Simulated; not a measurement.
# Au2Li4Sb2, PBE: a self-consistent calculation at fixed positions

Program: an electronic-structure code (development build), plane waves with its own PAW datasets. The cell is disordered. It was generated, and needn't be a real material.

## Input

Lengths are in Å, energies in eV and positions fractional. Keys for the starting density, mixing and convergence are left out.

```yaml
crystal:
  lattice:
    - [5.408997, 0.616546, 0.030296]
    - [-0.712866, 4.868696, -0.780618]
    - [-0.467506, 0.466066, 5.061767]
  atoms:
    - { symbol: Au, position: [0.260599, 0.122319, 0.451342] }
    - { symbol: Au, position: [0.861072, 0.80461, 0.320791] }
    - { symbol: Li, position: [0.510331, 0.698217, 0.625942] }
    - { symbol: Li, position: [0.716706, 0.292292, 0.419009] }
    - { symbol: Sb, position: [0.492498, 0.134146, 0.936909] }
    - { symbol: Sb, position: [0.409739, 0.640672, 0.114987] }
    - { symbol: Li, position: [0.963065, 0.536124, 0.892833] }
    - { symbol: Li, position: [0.935835, 0.030174, 0.793861] }
kpoints:
  mp_grid: { grid: [4, 4, 4], shift: [0.0, 0.5, 0.0] }
magnetization:
  spin_polarized: false
scf:
  occupations: { method: fermi_dirac }
  lower_state_search: "off"
hamiltonian:
  pseudopotentials: { kind: paw }
  xc: pbe
basis:
  ecutwfc: 420
```

## Result

- Free energy: -40087.2778 eV per cell, -5010.9097 eV per atom (its zero depends on the PAW datasets)
- Energy extrapolated to zero smearing: -40087.2496 eV per cell
- Valence electrons: 80
- k-points at the start of the run: 32
- Spin: not polarised

Electrons near each atom are the smooth valence density's integral over a sphere (radii in Å: Au 1.40, Li 1.40, Sb 1.40). The spheres may overlap, only waves up to 11 Å⁻¹ are summed, and the values aren't ionic charges.

| Atom | Electrons |
|---|---|
| Au 1 | 17.92 |
| Au 2 | 17.95 |
| Li 3 | 3.06 |
| Li 4 | 2.95 |
| Sb 5 | 13.33 |
| Sb 6 | 13.34 |
| Li 7 | 2.73 |
| Li 8 | 2.91 |

Long-wave Fourier components of the smooth valence density, as the integral over the cell of the density times exp(-iG·r), in electrons:

| h k l | d, Å | Re | Im |
|---|---|---|---|
| 1 0 0 | 5.425 | -11.8 | -6.90 |
| 0 0 1 | 5.082 | -3.10 | -18.2 |
| 0 1 0 | 4.972 | 15.7 | 4.28 |
| 1 0 -1 | 3.860 | -17.3 | 6.92 |
| 1 -1 0 | 3.734 | 15.3 | -11.8 |
| 0 1 -1 | 3.657 | -24.6 | 2.54 |
| 1 1 0 | 3.600 | -11.7 | 5.09 |
| 1 0 1 | 3.574 | -13.1 | -1.46 |
| 0 1 1 | 3.459 | 4.49 | 3.33 |
| 1 1 -1 | 3.074 | 5.44 | 8.56 |
| 1 -1 -1 | 3.025 | -16.4 | 23.2 |
| 1 -1 1 | 2.993 | -16.2 | -3.56 |
| 1 1 1 | 2.819 | 11.2 | 7.94 |
| 2 0 0 | 2.712 | 1.89 | 21.0 |

This state isn't known to be the ground state.
